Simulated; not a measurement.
# CsTi2P2, PBEsol: a self-consistent calculation at fixed positions

Program: an electronic-structure code (development build), plane waves with its own PAW datasets. The cell is a known structure type with other elements put in, then strained and with its atoms displaced. It was generated, and needn't be a real material.

## Input

Lengths are in Å, energies in eV and positions fractional. Keys for the starting density, mixing and convergence are left out.

```yaml
crystal:
  lattice:
    - [0.048333, 4.099, -0.031882]
    - [4.204132, 0.048333, 0.040021]
    - [2.056821, 2.128963, -7.089767]
  atoms:
    - { symbol: Cs, position: [0.947883, 0.974047, 0.978701] }
    - { symbol: Ti, position: [0.761335, 0.210242, 0.494409] }
    - { symbol: Ti, position: [0.193346, 0.727666, 0.519902] }
    - { symbol: P, position: [0.32786, 0.319097, 0.342567] }
    - { symbol: P, position: [0.711477, 0.74069, 0.70435] }
kpoints:
  mp_grid: { grid: [5, 5, 3], shift: [0.0, 0.0, 0.0] }
magnetization:
  spin_polarized: false
scf:
  occupations: { method: tetrahedron }
  lower_state_search: "off"
hamiltonian:
  pseudopotentials: { kind: paw }
  xc: pbesol
basis:
  ecutwfc: 420
```

## Result

- Free energy: -12015.1331 eV per cell, -2403.0266 eV per atom (its zero depends on the PAW datasets)
- Valence electrons: 43
- k-points at the start of the run: 38
- Spin: not polarised

Electrons near each atom are the smooth valence density's integral over a sphere (radii in Å: Cs 1.40, Ti 1.40, P 1.39). The spheres may overlap, only waves up to 11 Å⁻¹ are summed, and the values aren't ionic charges.

| Atom | Electrons |
|---|---|
| Cs 1 | 6.72 |
| Ti 2 | 11.37 |
| Ti 3 | 11.32 |
| P 4 | 4.83 |
| P 5 | 5.04 |

Long-wave Fourier components of the smooth valence density, as its integral over the cell times exp(-iG·r), in electrons:

| h k l | d, Å | Re | Im |
|---|---|---|---|
| 0 0 1 | 7.092 | -18.0 | 2.43 |
| 0 1 0 | 4.051 | 4.31 | 1.26 |
| 0 1 1 | 4.008 | -2.22 | 2.50 |
| 1 0 1 | 3.954 | -2.09 | 2.87 |
| 1 0 0 | 3.920 | 6.10 | 2.30 |
| 0 0 2 | 3.546 | 17.0 | 0.56 |
| 0 1 -1 | 3.172 | 7.63 | -0.02 |
| 1 0 2 | 3.121 | 7.00 | 0.19 |
| 0 1 2 | 3.111 | 9.35 | -0.12 |
| 1 0 -1 | 3.072 | 2.56 | -0.17 |
| 1 1 1 | 2.969 | -8.60 | -3.90 |
| 1 -1 0 | 2.900 | -7.43 | 1.38 |
| 1 1 0 | 2.741 | 12.3 | 6.38 |
| 1 1 2 | 2.736 | 15.2 | 4.91 |

This state isn't known to be the ground state.
